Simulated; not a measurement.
# B4F8O, a composed functional: a self-consistent calculation at fixed positions

Program: an electronic-structure code (development build), plane waves with its own PAW datasets. The cell is a crystal's, with a point defect. It was generated, and needn't be a real material.

## Input

Lengths are in Å, energies in eV and positions fractional. Keys for the starting density, mixing and convergence are left out.

```yaml
crystal:
  lattice:
    - [5.466686, 0.103202, -0.153066]
    - [0.122842, 6.638118, -0.004421]
    - [-1.172322, -0.022839, 5.025457]
  atoms:
    - { symbol: B, position: [0.624466, 0.073488, 0.483866] }
    - { symbol: B, position: [0.8717, 0.555222, 0.012988] }
    - { symbol: B, position: [0.378913, 0.94021, 0.50343] }
    - { symbol: B, position: [0.14233, 0.439281, 0.994913] }
    - { symbol: F, position: [0.721407, 0.209164, 0.672454] }
    - { symbol: F, position: [0.782284, 0.696309, 0.826824] }
    - { symbol: F, position: [0.273397, 0.781484, 0.321363] }
    - { symbol: F, position: [0.224628, 0.300818, 0.177603] }
    - { symbol: F, position: [0.750583, 0.02491, 0.272472] }
    - { symbol: F, position: [0.75576, 0.532877, 0.22301] }
    - { symbol: F, position: [0.251744, 0.962628, 0.713206] }
    - { symbol: F, position: [0.254093, 0.459322, 0.777778] }
    - { symbol: O, position: [0.045198, 0.998195, 0.038079] }
kpoints:
  mp_grid: { grid: [4, 3, 4], shift: [0.5, 0.0, 0.0] }
magnetization:
  spin_polarized: false
scf:
  occupations: { method: fermi_dirac }
  lower_state_search: "off"
hamiltonian:
  pseudopotentials: { kind: paw }
  xc: { exchange: r2scan, correlation: pbesol }
basis:
  ecutwfc: 500
```

## Result

- Free energy: -7686.1779 eV per cell, -591.2445 eV per atom (its zero depends on the PAW datasets)
- Energy extrapolated to zero smearing: -7686.0095 eV per cell
- Valence electrons: 74
- k-points at the start of the run: 24
- Spin: not polarised

Electrons near each atom are the smooth valence density's integral over a sphere (radii in Å: B 1.15, F 0.96, O 0.95). The spheres may overlap, only waves up to 11 Å⁻¹ are summed, and the values aren't ionic charges.

| Atom | Electrons |
|---|---|
| B 1 | 4.40 |
| B 2 | 4.73 |
| B 3 | 4.01 |
| B 4 | 4.83 |
| F 5 | 6.85 |
| F 6 | 6.86 |
| F 7 | 6.78 |
| F 8 | 6.89 |
| F 9 | 6.76 |
| F 10 | 6.82 |
| F 11 | 6.78 |
| F 12 | 6.80 |
| O 13 | 5.14 |

Long-wave Fourier components of the smooth valence density, as its integral over the cell times exp(-iG·r), in electrons:

| h k l | d, Å | Re | Im |
|---|---|---|---|
| 0 1 0 | 6.635 | 4.25 | 0.09 |
| 1 0 0 | 5.286 | 5.26 | -1.69 |
| 0 0 1 | 4.991 | 5.06 | -1.80 |
| 1 1 0 | 4.209 | -1.14 | -0.41 |
| 1 0 -1 | 4.201 | 8.82 | 0.47 |
| 1 -1 0 | 4.063 | -0.97 | -1.67 |
| 0 1 1 | 3.989 | -7.81 | -0.94 |
| 0 1 -1 | 3.988 | -9.22 | 1.31 |
| 1 1 -1 | 3.596 | -5.35 | -0.18 |
| 1 -1 -1 | 3.504 | 12.5 | -0.07 |
| 0 2 0 | 3.317 | 10.0 | 0.55 |
| 1 0 1 | 3.241 | 12.0 | -2.24 |
| 1 1 1 | 2.938 | -10.0 | -1.50 |
| 1 -1 1 | 2.887 | 18.7 | -1.67 |

This state isn't known to be the ground state.
